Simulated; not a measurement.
# Pd2Tl4, PBE: a self-consistent calculation at fixed positions

Program: an electronic-structure code (development build), plane waves with its own PAW datasets. The cell is strained, with displaced atoms. It was generated, and needn't be a real material.

## Input

Lengths are in Å, energies in eV and positions fractional. Keys for the starting density, mixing and convergence are left out.

```yaml
crystal:
  lattice:
    - [-3.565726, 3.525214, 2.889451]
    - [3.345776, -3.498844, 2.601821]
    - [3.340144, 3.273263, -2.858658]
  atoms:
    - { symbol: Pd, position: [0.287556, 0.299566, 0.021026] }
    - { symbol: Pd, position: [0.793429, 0.784672, 0.067215] }
    - { symbol: Tl, position: [0.651096, 0.16529, 0.768565] }
    - { symbol: Tl, position: [0.19253, 0.35978, 0.518621] }
    - { symbol: Tl, position: [0.302409, 0.765971, 0.155981] }
    - { symbol: Tl, position: [0.862224, 0.672264, 0.480896] }
kpoints:
  mp_grid: { grid: [4, 5, 4], shift: [0.5, 0.0, 0.5] }
magnetization:
  spin_polarized: false
scf:
  occupations: { method: fermi_dirac }
  lower_state_search: "off"
hamiltonian:
  pseudopotentials: { kind: paw }
  xc: pbe
basis:
  ecutwfc: 420
```

## Result

- Free energy: -59721.1389 eV per cell, -9953.5232 eV per atom (its zero depends on the PAW datasets)
- Energy extrapolated to zero smearing: -59721.0998 eV per cell
- Valence electrons: 88
- k-points at the start of the run: 40
- Spin: not polarised

Electrons near each atom are the smooth valence density's integral over a sphere (radii in Å: Pd 1.40, Tl 1.40). The spheres may overlap, only waves up to 11 Å⁻¹ are summed, and the values aren't ionic charges.

| Atom | Electrons |
|---|---|
| Pd 1 | 17.50 |
| Pd 2 | 17.49 |
| Tl 3 | 11.35 |
| Tl 4 | 11.42 |
| Tl 5 | 11.50 |
| Tl 6 | 11.45 |

Long-wave Fourier components of the smooth valence density, as its integral over the cell times exp(-iG·r), in electrons:

| h k l | d, Å | Re | Im |
|---|---|---|---|
| 1 -1 0 | 4.919 | 19.3 | 1.07 |
| 0 0 1 | 4.603 | 15.6 | -6.51 |
| 1 0 -1 | 4.403 | -2.25 | 0.72 |
| 1 0 0 | 4.274 | 1.40 | -2.98 |
| 0 1 -1 | 4.252 | -11.6 | -0.61 |
| 0 1 0 | 4.078 | -5.73 | 2.55 |
| 1 -1 1 | 3.393 | 12.8 | -6.52 |
| 1 -1 -1 | 3.330 | 12.0 | 9.80 |
| 2 -1 -1 | 2.768 | -20.1 | 4.05 |
| 2 -1 0 | 2.753 | 21.3 | -2.89 |
| 1 1 -1 | 2.739 | 2.52 | 3.17 |
| 1 -2 1 | 2.657 | 16.9 | -0.14 |
| 1 0 -2 | 2.646 | 13.1 | -6.65 |
| 0 1 -2 | 2.627 | -20.4 | 0.99 |

This state isn't known to be the ground state.
